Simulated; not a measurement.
# Mn2N2, LDA with spin-orbit coupling: a self-consistent calculation at fixed positions

Program: an electronic-structure code (development build), plane waves with its own PAW datasets. The cell is a known structure type with other elements put in, at an estimated volume. It was generated, and needn't be a real material.

## Input

Lengths are in Å, energies in eV and positions fractional. Keys for the starting density, mixing and convergence are left out.

```yaml
crystal:
  lattice:
    - [0.0, 2.104184, 2.104184]
    - [4.208368, 0.0, 4.208368]
    - [2.104184, 2.104184, 0.0]
  atoms:
    - { symbol: Mn, position: [0.0, 0.0, 0.0], spin: 4.5, spin_axis: [0.70711, 0.70711, 0.0] }
    - { symbol: Mn, position: [0.0, 0.5, 0.0], spin: 4.5, spin_axis: [0.70711, 0.70711, 0.0] }
    - { symbol: "N", position: [0.5, 0.25, 0.5] }
    - { symbol: "N", position: [0.5, 0.75, 0.5] }
kpoints:
  mp_grid: { grid: [7, 4, 7], shift: [0.0, 0.0, 0.0] }
magnetization:
  noncollinear: true
  spin_orbit: true
scf:
  occupations: { method: fermi_dirac }
hamiltonian:
  pseudopotentials: { kind: paw_fr }
  xc: lda
basis:
  ecutwfc: 420
```

## Result

- Free energy: -8431.2446 eV per cell, -2107.8112 eV per atom (its zero depends on the PAW datasets)
- Energy extrapolated to zero smearing: -8431.1998 eV per cell
- Valence electrons: 40
- k-points at the start of the run: 99
- Spin: spinor wavefunctions
- Total spin moment of the cell: about (4.3, 4.3, 0.0) μB

Electrons near each atom are the smooth valence density's integral over a sphere (radii in Å: Mn 1.40, N 1.02). The spheres may overlap, only waves up to 11 Å⁻¹ are summed, and the values aren't ionic charges. The spin moments are the program's own, under a smooth weight round each atom that overlaps its neighbours', so an atom can show some of a neighbour's spin and they needn't add up to the total.

| Atom | Electrons | Spin moment (x, y, z), μB |
|---|---|---|
| Mn 1 | 14.91 | 1.97, 1.97, 0.00 |
| Mn 2 | 14.91 | 1.97, 1.97, 0.00 |
| N 3 | 4.88 | 0.34, 0.34, 0.00 |
| N 4 | 4.88 | 0.34, 0.34, 0.00 |

Long-wave Fourier components of the smooth valence density, as its integral over the cell times exp(-iG·r), in electrons:

| h k l | d, Å | Re | Im |
|---|---|---|---|
| 0 0 1 | 2.430 | 12.4 | 0.00 |
| 0 2 0 | 2.430 | 12.4 | 0.00 |
| 1 0 0 | 2.430 | 12.4 | 0.00 |
| 1 2 1 | 2.430 | 12.4 | 0.00 |
| 0 2 1 | 2.104 | 20.2 | 0.00 |
| 1 0 1 | 2.104 | 20.2 | 0.00 |
| 1 2 0 | 2.104 | 20.2 | 0.00 |
| 0 2 -1 | 1.488 | 12.3 | 0.00 |
| 1 0 -1 | 1.488 | 12.3 | 0.00 |
| 1 2 2 | 1.488 | 12.3 | 0.00 |
| 1 4 1 | 1.488 | 12.3 | 0.00 |
| 1 -2 0 | 1.488 | 12.3 | 0.00 |
| 2 2 1 | 1.488 | 12.3 | 0.00 |
| 0 2 2 | 1.269 | 6.56 | 0.00 |

This state isn't known to be the ground state.
